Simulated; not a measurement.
# Si7C8, PBE: a self-consistent calculation at fixed positions

Program: an electronic-structure code (development build), plane waves with its own PAW datasets. The cell is a crystal's, with a point defect. It was generated, and needn't be a real material.

## Input

Lengths are in Å, energies in eV and positions fractional. Keys for the starting density, mixing and convergence are left out.

```yaml
crystal:
  lattice:
    - [0.0, 4.38731415, 4.38731415]
    - [4.38731415, 0.0, 4.38731415]
    - [4.38731415, 4.38731415, 0.0]
  atoms:
    - { symbol: Si, position: [0.0, 0.0, 0.5] }
    - { symbol: Si, position: [0.0, 0.5, 0.0] }
    - { symbol: Si, position: [0.0, 0.5, 0.5] }
    - { symbol: Si, position: [0.5, 0.0, 0.0] }
    - { symbol: Si, position: [0.5, 0.0, 0.5] }
    - { symbol: Si, position: [0.5, 0.5, 0.0] }
    - { symbol: Si, position: [0.5, 0.5, 0.5] }
    - { symbol: C, position: [0.125, 0.125, 0.125], spin: 0.5 }
    - { symbol: C, position: [0.125, 0.125, 0.625], spin: 0.5 }
    - { symbol: C, position: [0.125, 0.625, 0.125], spin: 0.5 }
    - { symbol: C, position: [0.125, 0.625, 0.625] }
    - { symbol: C, position: [0.625, 0.125, 0.125], spin: 0.5 }
    - { symbol: C, position: [0.625, 0.125, 0.625] }
    - { symbol: C, position: [0.625, 0.625, 0.125] }
    - { symbol: C, position: [0.625, 0.625, 0.625] }
kpoints:
  mp_grid: { grid: [4, 4, 4], shift: [0.0, 0.0, 0.0] }
magnetization:
  spin_polarized: true
scf:
  occupations: { method: fermi_dirac }
hamiltonian:
  pseudopotentials: { kind: paw }
  xc: pbe
basis:
  ecutwfc: 420
total_charge: -2
```

## Result

- Free energy: -6436.3583 eV per cell, -429.0906 eV per atom (its zero depends on the PAW datasets)
- Energy extrapolated to zero smearing: -6436.3167 eV per cell
- Valence electrons: 62
- k-points at the start of the run: 8
- Spin: collinear
- Total spin moment of the cell: about 1.8 μB

Electrons near each atom are the smooth valence density's integral over a sphere (radii in Å: Si 1.40, C 1.06). The spheres may overlap, only waves up to 11 Å⁻¹ are summed, and the values aren't ionic charges. The spin moments are the program's own, from other spheres that don't overlap.

| Atom | Electrons | Spin moment, μB |
|---|---|---|
| Si 1 | 4.54 | 0.00 |
| Si 2 | 4.54 | 0.00 |
| Si 3 | 4.54 | 0.00 |
| Si 4 | 4.54 | 0.00 |
| Si 5 | 4.54 | 0.00 |
| Si 6 | 4.54 | 0.00 |
| Si 7 | 4.53 | 0.00 |
| C 8 | 4.00 | 0.27 |
| C 9 | 4.00 | 0.27 |
| C 10 | 4.00 | 0.27 |
| C 11 | 4.27 | 0.00 |
| C 12 | 4.00 | 0.27 |
| C 13 | 4.27 | 0.00 |
| C 14 | 4.27 | 0.00 |
| C 15 | 4.27 | 0.00 |

Long-wave Fourier components of the smooth valence density, as its integral over the cell times exp(-iG·r), in electrons:

| h k l | d, Å | Re | Im |
|---|---|---|---|
| 0 1 0 | 5.066 | -2.31 | -0.10 |
| 1 0 0 | 5.066 | -2.31 | -0.10 |
| 1 1 1 | 5.066 | -2.31 | 0.10 |
| 0 0 1 | 5.066 | -2.31 | -0.10 |
| 0 1 1 | 4.387 | -2.08 | 0.00 |
| 1 0 1 | 4.387 | -2.08 | 0.00 |
| 1 1 0 | 4.387 | -2.08 | 0.00 |
| 1 -1 0 | 3.102 | -1.07 | 0.00 |
| 1 2 1 | 3.102 | -1.07 | 0.00 |
| 2 1 1 | 3.102 | -1.07 | 0.00 |
| 0 1 -1 | 3.102 | -1.07 | 0.00 |
| 1 0 -1 | 3.102 | -1.07 | 0.00 |
| 1 1 2 | 3.102 | -1.07 | 0.00 |
| 1 -1 1 | 2.646 | -0.61 | -0.13 |

This state isn't known to be the ground state.
